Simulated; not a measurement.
# Al, a composed functional: a self-consistent calculation at fixed positions

Program: an electronic-structure code (development build), plane waves with its own PAW datasets. The cell is a known structure type with other elements put in, at an estimated volume. It was generated, and needn't be a real material.

## Input

Lengths are in Å, energies in eV and positions fractional. Keys for the starting density, mixing and convergence are left out.

```yaml
crystal:
  lattice:
    - [-1.497888, 1.497888, 1.497888]
    - [1.497888, -1.497888, 1.497888]
    - [1.497888, 1.497888, -1.497888]
  atoms:
    - { symbol: Al, position: [0.0, 0.0, 0.0] }
kpoints:
  mp_grid: { grid: [8, 8, 8], shift: [0.0, 0.0, 0.0] }
magnetization:
  spin_polarized: false
scf:
  occupations: { method: fermi_dirac, width: 0.0979 }
  lower_state_search: "off"
hamiltonian:
  pseudopotentials: { kind: paw }
  xc: { exchange: { rpw86: 0.25, rpbe: 0.75 }, correlation: lyp }
basis:
  ecutwfc: 420
```

## Result

- Free energy: -542.4782 eV per cell, -542.4782 eV per atom (its zero depends on the PAW datasets)
- Energy extrapolated to zero smearing: -542.4684 eV per cell
- Valence electrons: 3
- k-points at the start of the run: 29
- Spin: not polarised

Electrons near each atom are the smooth valence density's integral over a sphere (radii in Å: Al 1.40). The spheres may overlap, only waves up to 11 Å⁻¹ are summed, and the values aren't ionic charges.

| Atom | Electrons |
|---|---|
| Al 1 | 2.56 |

Long-wave Fourier components of the smooth valence density, as its integral over the cell times exp(-iG·r), in electrons:

| h k l | d, Å | Re | Im |
|---|---|---|---|
| 0 0 1 | 2.118 | -0.10 | 0.00 |
| 0 1 0 | 2.118 | -0.10 | 0.00 |
| 0 1 -1 | 2.118 | -0.10 | 0.00 |
| 1 0 0 | 2.118 | -0.10 | 0.00 |
| 1 0 -1 | 2.118 | -0.10 | 0.00 |
| 1 -1 0 | 2.118 | -0.10 | 0.00 |
| 1 1 -1 | 1.498 | -0.12 | 0.00 |
| 1 -1 1 | 1.498 | -0.12 | 0.00 |
| 1 -1 -1 | 1.498 | -0.12 | 0.00 |
| 0 1 1 | 1.223 | -0.04 | 0.00 |
| 0 1 -2 | 1.223 | -0.04 | 0.00 |
| 0 2 -1 | 1.223 | -0.04 | 0.00 |
| 1 0 1 | 1.223 | -0.04 | 0.00 |
| 1 0 -2 | 1.223 | -0.04 | 0.00 |

This state isn't known to be the ground state.
